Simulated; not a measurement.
# NbNaO3, r2SCAN +U: a self-consistent calculation at fixed positions

Program: an electronic-structure code (development build), plane waves with its own PAW datasets. The cell is disordered. It was generated, and needn't be a real material.

## Input

Lengths are in Å, energies in eV and positions fractional. Keys for the starting density, mixing and convergence are left out.

```yaml
crystal:
  lattice:
    - [3.721908, -0.090054, 0.549919]
    - [0.292243, 3.773752, 0.39149]
    - [0.300094, 0.304816, 4.381924]
  atoms:
    - { symbol: Nb, position: [0.146057, 0.803833, 0.036344] }
    - { symbol: Na, position: [0.513202, 0.099738, 0.426335] }
    - { symbol: O, position: [0.712569, 0.75018, 0.807284] }
    - { symbol: O, position: [0.042757, 0.279168, 0.236287] }
    - { symbol: O, position: [0.947248, 0.39306, 0.722061] }
kpoints:
  mp_grid: { grid: [5, 5, 4], shift: [0.5, 0.5, 0.5] }
magnetization:
  spin_polarized: false
scf:
  occupations: { method: cold, width: 0.1078 }
  lower_state_search: "off"
hamiltonian:
  pseudopotentials: { kind: paw }
  xc: r2scan
  hubbard:
    projectors: all-electron-ortho-atomic
    sites: [{ species: Nb, l: d, u_eff: 1.67 }]
basis:
  ecutwfc: 500
```

## Result

- Free energy: -7751.8106 eV per cell, -1550.3621 eV per atom (its zero depends on the PAW datasets)
- Energy extrapolated to zero smearing: -7751.8108 eV per cell
- Valence electrons: 40
- k-points at the start of the run: 50
- Spin: not polarised

Electrons near each atom are the smooth valence density's integral over a sphere (radii in Å: Nb 1.40, Na 1.40, O 0.95). The spheres may overlap, only waves up to 11 Å⁻¹ are summed, and the values aren't ionic charges.

| Atom | Electrons |
|---|---|
| Nb 1 | 11.27 |
| Na 2 | 8.77 |
| O 3 | 5.65 |
| O 4 | 5.72 |
| O 5 | 5.51 |

Eigenvalues of the Hubbard occupation matrices (for one spin):

- Nb 1 4d: 0.24 0.28 0.31 0.36 0.56

Long-wave Fourier components of the smooth valence density, as the integral over the cell of the density times exp(-iG·r), in electrons:

| h k l | d, Å | Re | Im |
|---|---|---|---|
| 0 0 1 | 4.244 | 3.28 | -0.58 |
| 0 1 0 | 3.744 | 3.83 | 0.25 |
| 1 0 0 | 3.677 | 6.16 | -0.79 |
| 1 0 1 | 3.108 | 1.63 | -3.92 |
| 0 1 1 | 3.072 | -8.38 | 6.08 |
| 1 1 0 | 2.665 | -7.10 | -2.08 |
| 0 1 -1 | 2.601 | 3.54 | 14.8 |
| 1 1 1 | 2.587 | 11.1 | -4.98 |
| 1 -1 0 | 2.583 | -7.99 | -1.56 |
| 1 0 -1 | 2.536 | 14.6 | -4.48 |
| 1 -1 1 | 2.234 | 3.00 | 1.75 |
| 1 -1 -1 | 2.180 | 4.57 | -2.87 |
| 0 0 2 | 2.122 | -1.48 | 3.00 |
| 1 1 -1 | 2.027 | 4.18 | -0.22 |

This state isn't known to be the ground state.
